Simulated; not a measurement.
# As2Cu3O8, PBE: a self-consistent calculation at fixed positions

Program: an electronic-structure code (development build), plane waves with its own PAW datasets. The cell is a known structure type with other elements put in, then strained and with its atoms displaced. It was generated, and needn't be a real material.

## Input

Lengths are in Å, energies in eV and positions fractional. Keys for the starting density, mixing and convergence are left out.

```yaml
crystal:
  lattice:
    - [4.921171, -0.004393, 0.024267]
    - [0.36218, 6.442502, 0.003029]
    - [-1.904295, -1.652776, 4.42601]
  atoms:
    - { symbol: As, position: [0.855584, 0.313641, 0.151919] }
    - { symbol: As, position: [0.136091, 0.747305, 0.882263] }
    - { symbol: Cu, position: [0.197209, 0.195088, 0.73447] }
    - { symbol: Cu, position: [0.747365, 0.804059, 0.252676] }
    - { symbol: Cu, position: [0.525419, 0.49718, 0.509592] }
    - { symbol: O, position: [0.663827, 0.152361, 0.809259] }
    - { symbol: O, position: [0.363706, 0.851365, 0.213573] }
    - { symbol: O, position: [0.190537, 0.335104, 0.140844] }
    - { symbol: O, position: [0.831939, 0.671743, 0.879462] }
    - { symbol: O, position: [0.75643, 0.505468, 0.314158] }
    - { symbol: O, position: [0.272575, 0.507412, 0.700194] }
    - { symbol: O, position: [0.920259, 0.104853, 0.32642] }
    - { symbol: O, position: [0.091659, 0.860839, 0.622587] }
kpoints:
  mp_grid: { grid: [4, 3, 4], shift: [0.0, 0.5, 0.5] }
magnetization:
  spin_polarized: false
scf:
  occupations: { method: fermi_dirac }
  lower_state_search: "off"
hamiltonian:
  pseudopotentials: { kind: paw }
  xc: pbe
basis:
  ecutwfc: 420
```

## Result

- Free energy: -34113.2813 eV per cell, -2624.0986 eV per atom (its zero depends on the PAW datasets)
- Energy extrapolated to zero smearing: -34113.1507 eV per cell
- Valence electrons: 135
- k-points at the start of the run: 24
- Spin: not polarised

Electrons near each atom are the smooth valence density's integral over a sphere (radii in Å: As 1.40, Cu 1.40, O 0.95). The spheres may overlap, only waves up to 11 Å⁻¹ are summed, and the values aren't ionic charges.

| Atom | Electrons |
|---|---|
| As 1 | 18.22 |
| As 2 | 17.67 |
| Cu 3 | 18.77 |
| Cu 4 | 19.24 |
| Cu 5 | 19.54 |
| O 6 | 5.78 |
| O 7 | 5.93 |
| O 8 | 5.83 |
| O 9 | 5.95 |
| O 10 | 6.40 |
| O 11 | 5.81 |
| O 12 | 5.72 |
| O 13 | 5.83 |

Long-wave Fourier components of the smooth valence density, as its integral over the cell times exp(-iG·r), in electrons:

| h k l | d, Å | Re | Im |
|---|---|---|---|
| 0 1 0 | 6.037 | -13.0 | 2.08 |
| 1 0 0 | 4.558 | 10.9 | 3.85 |
| 0 0 1 | 4.436 | -2.31 | -2.25 |
| 0 1 -1 | 4.378 | 0.74 | 1.00 |
| 1 0 -1 | 4.016 | -21.9 | -4.14 |
| 1 1 -1 | 3.797 | 1.03 | -2.35 |
| 1 -1 0 | 3.791 | 25.5 | -1.60 |
| 1 1 0 | 3.501 | 5.19 | -7.88 |
| 0 1 1 | 3.096 | 19.3 | 3.05 |
| 0 2 -1 | 3.037 | -62.8 | 4.00 |
| 1 -1 -1 | 3.022 | -42.9 | -2.57 |
| 0 2 0 | 3.018 | -22.9 | 6.67 |
| 1 -1 1 | 2.760 | -11.4 | 3.85 |
| 1 2 -1 | 2.757 | 26.8 | 3.86 |

This state isn't known to be the ground state.
